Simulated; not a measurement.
# Zr2Al3C5, a composed functional: a self-consistent calculation at fixed positions

Program: an electronic-structure code (development build), plane waves with its own PAW datasets. The cell is a crystal's, with a point defect. It was generated, and needn't be a real material.

## Input

Lengths are in Å, energies in eV and positions fractional. Keys for the starting density, mixing and convergence are left out.

```yaml
crystal:
  lattice:
    - [3.320964, 0.037554, -0.006933]
    - [-1.627959, 2.968648, -0.066822]
    - [-1.678128, 0.643528, 13.995232]
  atoms:
    - { symbol: Zr, position: [0.618121, 0.358034, 0.889869] }
    - { symbol: Al, position: [0.338771, 0.627455, 0.059452] }
    - { symbol: C, position: [0.981217, 0.979825, 0.000206] }
    - { symbol: C, position: [0.282502, 0.739809, 0.801718] }
    - { symbol: Al, position: [0.077334, 0.957424, 0.208833] }
    - { symbol: Zr, position: [0.911076, 0.118416, 0.693335] }
    - { symbol: C, position: [0.520483, 0.470715, 0.587834] }
    - { symbol: C, position: [0.406081, 0.603135, 0.19964] }
    - { symbol: Al, position: [0.425551, 0.538836, 0.34946] }
    - { symbol: C, position: [0.129952, 0.863645, 0.387143] }
kpoints:
  mp_grid: { grid: [6, 6, 2], shift: [0.0, 0.5, 0.0] }
magnetization:
  spin_polarized: false
scf:
  occupations: { method: fermi_dirac }
  lower_state_search: "off"
hamiltonian:
  pseudopotentials: { kind: paw }
  xc: { exchange: r2scan, correlation: pbe }
basis:
  ecutwfc: 500
```

## Result

- Free energy: -11266.7324 eV per cell, -1126.6732 eV per atom (its zero depends on the PAW datasets)
- Energy extrapolated to zero smearing: -11266.6257 eV per cell
- Valence electrons: 53
- k-points at the start of the run: 36
- Spin: not polarised

Electrons near each atom are the smooth valence density's integral over a sphere (radii in Å: Zr 1.40, Al 1.40, C 1.06). The spheres may overlap, only waves up to 11 Å⁻¹ are summed, and the values aren't ionic charges.

| Atom | Electrons |
|---|---|
| Zr 1 | 10.10 |
| Al 2 | 2.70 |
| C 3 | 3.85 |
| C 4 | 3.83 |
| Al 5 | 2.89 |
| Zr 6 | 9.96 |
| C 7 | 3.26 |
| C 8 | 4.16 |
| Al 9 | 2.79 |
| C 10 | 3.66 |

Long-wave Fourier components of the smooth valence density, as its integral over the cell times exp(-iG·r), in electrons:

| h k l | d, Å | Re | Im |
|---|---|---|---|
| 0 0 1 | 14.003 | 6.56 | 11.7 |
| 0 0 2 | 7.002 | -6.80 | 3.35 |
| 0 0 3 | 4.668 | 4.15 | 3.12 |
| 0 0 4 | 3.501 | -5.32 | 7.48 |
| 0 1 0 | 2.987 | -0.07 | -2.20 |
| 0 1 1 | 2.935 | 5.58 | 0.08 |
| 1 0 0 | 2.917 | -0.30 | 1.23 |
| 1 0 -1 | 2.912 | 3.52 | 0.58 |
| 0 1 -1 | 2.907 | -8.94 | -2.52 |
| 1 -1 -1 | 2.864 | 0.30 | -1.88 |
| 1 -1 0 | 2.856 | 4.27 | 0.18 |
| 1 0 1 | 2.803 | -8.27 | 2.82 |
| 0 0 5 | 2.801 | 0.78 | -1.20 |
| 1 0 -2 | 2.789 | -1.37 | 4.48 |

This state isn't known to be the ground state.
